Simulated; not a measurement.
# NiCl2, HSE06: a self-consistent calculation at fixed positions

Program: an electronic-structure code (development build), plane waves with its own PAW datasets. The cell is a known structure type with other elements put in, at an estimated volume. It was generated, and needn't be a real material.

## Input

Lengths are in Å, energies in eV and positions fractional. Keys for the starting density, mixing and convergence are left out.

```yaml
crystal:
  lattice:
    - [1.77629804, 3.07663573, 0.0]
    - [-1.77629804, 3.07663573, 0.0]
    - [0.0, -2.05108982, 5.73110317]
  atoms:
    - { symbol: Ni, position: [0.0, 0.0, 0.0], spin: 2.0 }
    - { symbol: Cl, position: [0.58793, 0.58794, 0.7638] }
    - { symbol: Cl, position: [0.41207, 0.41206, 0.2362] }
kpoints:
  mp_grid: { grid: [6, 6, 3], shift: [0, 0, 0] }
magnetization:
  spin_polarized: true
scf:
  occupations: { method: fermi_dirac }
hamiltonian:
  pseudopotentials: { kind: paw }
  xc: hse06
basis:
  ecutwfc: 420
```

## Result

- Free energy: -8001.3725 eV per cell, -2667.1242 eV per atom (its zero depends on the PAW datasets)
- Energy extrapolated to zero smearing: -8001.3725 eV per cell
- Valence electrons: 32
- k-points at the start of the run: 34
- Spin: collinear
- Total spin moment of the cell: about 2.0 μB

Electrons near each atom are the smooth valence density's integral over a sphere (radii in Å: Ni 1.38, Cl 1.28). The spheres may overlap, only waves up to 11 Å⁻¹ are summed, and the values aren't ionic charges. The spin moments are the program's own, from other spheres that don't overlap.

| Atom | Electrons | Spin moment, μB |
|---|---|---|
| Ni 1 | 17.11 | 1.70 |
| Cl 2 | 6.27 | 0.13 |
| Cl 3 | 6.27 | 0.13 |

Long-wave Fourier components of the smooth valence density, as its integral over the cell times exp(-iG·r), in electrons:

| h k l | d, Å | Re | Im |
|---|---|---|---|
| 0 0 1 | 5.731 | 17.3 | 0.00 |
| 0 1 0 | 3.029 | 7.43 | 0.00 |
| 1 0 0 | 3.029 | 7.43 | 0.00 |
| 1 1 -1 | 3.029 | 7.43 | 0.00 |
| 1 0 -1 | 2.897 | 16.2 | 0.00 |
| 0 1 -1 | 2.897 | 16.2 | 0.00 |
| 1 1 0 | 2.897 | 16.2 | 0.00 |
| 0 0 2 | 2.866 | 6.74 | 0.00 |
| 0 1 1 | 2.502 | 9.10 | 0.00 |
| 1 0 1 | 2.502 | 9.10 | 0.00 |
| 1 1 -2 | 2.502 | 9.10 | 0.00 |
| 1 0 -2 | 2.293 | 15.5 | 0.00 |
| 0 1 -2 | 2.293 | 15.5 | 0.00 |
| 1 1 1 | 2.293 | 15.5 | 0.00 |

This state isn't known to be the ground state.
